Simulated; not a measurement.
# Si6Eu3As2Ge2, PBE: a self-consistent calculation at fixed positions

Program: an electronic-structure code (development build), plane waves with its own PAW datasets. The cell is a stack of two films. It was generated, and needn't be a real material.

## Input

Lengths are in Å, energies in eV and positions fractional. Keys for the starting density, mixing and convergence are left out.

```yaml
crystal:
  lattice:
    - [3.834857, 0.001868, 0.009914]
    - [1.919102, 3.485662, -0.000443]
    - [0.052723, -0.032017, 20.604759]
  atoms:
    - { symbol: Si, position: [0.156195, 0.426773, 0.165182] }
    - { symbol: Si, position: [0.21328, 0.45653, 0.406047] }
    - { symbol: Si, position: [0.1935, 0.442845, 0.634152] }
    - { symbol: Si, position: [0.515527, 0.746214, 0.182735] }
    - { symbol: Si, position: [0.463403, 0.839308, 0.392454] }
    - { symbol: Si, position: [0.500538, 0.745405, 0.630362] }
    - { symbol: Eu, position: [0.885753, 0.068771, 0.049274] }
    - { symbol: Eu, position: [0.871945, 0.05467, 0.286645] }
    - { symbol: Eu, position: [0.735829, 0.081274, 0.523915] }
    - { symbol: As, position: [0.26996, 0.840131, 0.796378] }
    - { symbol: As, position: [0.927531, 0.432496, 0.929146] }
    - { symbol: Ge, position: [0.993483, 0.48874, 0.743168] }
    - { symbol: Ge, position: [0.626493, 0.016916, 0.880521] }
kpoints:
  mp_grid: { grid: [5, 5, 1], shift: [0.0, 0.0, 0.5] }
magnetization:
  spin_polarized: false
scf:
  occupations: { method: fermi_dirac }
  lower_state_search: "off"
hamiltonian:
  pseudopotentials: { kind: paw }
  xc: pbe
basis:
  ecutwfc: 420
```

## Result

- Free energy: -48398.0034 eV per cell, -3722.9233 eV per atom (its zero depends on the PAW datasets)
- Energy extrapolated to zero smearing: -48396.7836 eV per cell
- Valence electrons: 133
- k-points at the start of the run: 13
- Spin: not polarised

Electrons near each atom are the smooth valence density's integral over a sphere (radii in Å: Si 1.40, Eu 1.40, As 1.40, Ge 1.40). The spheres may overlap, only waves up to 11 Å⁻¹ are summed, and the values aren't ionic charges.

| Atom | Electrons |
|---|---|
| Si 1 | 3.61 |
| Si 2 | 3.66 |
| Si 3 | 3.88 |
| Si 4 | 3.64 |
| Si 5 | 3.70 |
| Si 6 | 3.73 |
| Eu 7 | 14.72 |
| Eu 8 | 14.78 |
| Eu 9 | 14.77 |
| As 10 | 14.19 |
| As 11 | 14.22 |
| Ge 12 | 13.07 |
| Ge 13 | 13.08 |

Long-wave Fourier components of the smooth valence density, as its integral over the cell times exp(-iG·r), in electrons:

| h k l | d, Å | Re | Im |
|---|---|---|---|
| 0 0 1 | 20.605 | 14.8 | 19.3 |
| 0 0 2 | 10.302 | -4.10 | 18.3 |
| 0 0 3 | 6.868 | -7.88 | 6.63 |
| 0 0 4 | 5.151 | 14.9 | -18.0 |
| 0 0 5 | 4.121 | -17.8 | 6.09 |
| 0 1 0 | 3.485 | 21.7 | -7.77 |
| 0 1 -1 | 3.438 | 7.95 | 11.4 |
| 0 1 1 | 3.434 | -9.62 | -14.6 |
| 0 0 6 | 3.434 | -17.2 | -4.85 |
| 1 1 0 | 3.361 | 5.29 | 7.84 |
| 1 0 0 | 3.358 | 23.0 | 22.6 |
| 1 1 1 | 3.319 | 5.16 | -31.0 |
| 1 0 1 | 3.318 | 20.6 | 2.02 |
| 1 1 -1 | 3.316 | -13.1 | 8.56 |

This state isn't known to be the ground state.
